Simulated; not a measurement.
# NiBr2, revPBE: a self-consistent calculation at fixed positions

Program: an electronic-structure code (development build), plane waves with its own PAW datasets. The cell is a known structure type with other elements put in, at an estimated volume. It was generated, and needn't be a real material.

## Input

Lengths are in Å, energies in eV and positions fractional. Keys for the starting density, mixing and convergence are left out.

```yaml
crystal:
  lattice:
    - [3.59586, 0.0, 0.0]
    - [-1.79793, 3.114107, 0.0]
    - [-1.79793, 1.038036, 6.040796]
  atoms:
    - { symbol: Ni, position: [0.0, 0.0, 0.0] }
    - { symbol: Br, position: [0.25, 0.75, 0.75] }
    - { symbol: Br, position: [0.75, 0.25, 0.25] }
kpoints:
  mp_grid: { grid: [6, 6, 3], shift: [0.5, 0.5, 0.0] }
magnetization:
  spin_polarized: false
scf:
  occupations: { method: fermi_dirac }
  lower_state_search: "off"
hamiltonian:
  pseudopotentials: { kind: paw }
  xc: revpbe
basis:
  ecutwfc: 420
```

## Result

- Free energy: -11419.1360 eV per cell, -3806.3787 eV per atom (its zero depends on the PAW datasets)
- Energy extrapolated to zero smearing: -11419.0407 eV per cell
- Valence electrons: 32
- k-points at the start of the run: 33
- Spin: not polarised

Electrons near each atom are the smooth valence density's integral over a sphere (radii in Å: Ni 1.38, Br 1.40). The spheres may overlap, only waves up to 11 Å⁻¹ are summed, and the values aren't ionic charges.

| Atom | Electrons |
|---|---|
| Ni 1 | 17.30 |
| Br 2 | 6.07 |
| Br 3 | 6.07 |

Long-wave Fourier components of the smooth valence density, as its integral over the cell times exp(-iG·r), in electrons:

| h k l | d, Å | Re | Im |
|---|---|---|---|
| 0 0 1 | 6.041 | 16.6 | 0.00 |
| 0 1 0 | 3.069 | 13.7 | 0.00 |
| 1 0 0 | 3.069 | 13.7 | 0.00 |
| 1 -1 -1 | 3.069 | 13.7 | 0.00 |
| 0 0 2 | 3.020 | 7.87 | 0.00 |
| 0 1 1 | 2.945 | 7.96 | 0.00 |
| 1 0 -1 | 2.945 | 7.96 | 0.00 |
| 1 -1 0 | 2.945 | 7.96 | 0.00 |
| 0 1 -1 | 2.566 | 16.4 | 0.00 |
| 1 0 1 | 2.566 | 16.4 | 0.00 |
| 1 -1 -2 | 2.566 | 16.4 | 0.00 |
| 0 1 2 | 2.362 | 11.8 | 0.00 |
| 1 0 -2 | 2.362 | 11.8 | 0.00 |
| 1 -1 1 | 2.362 | 11.8 | 0.00 |

This state isn't known to be the ground state.
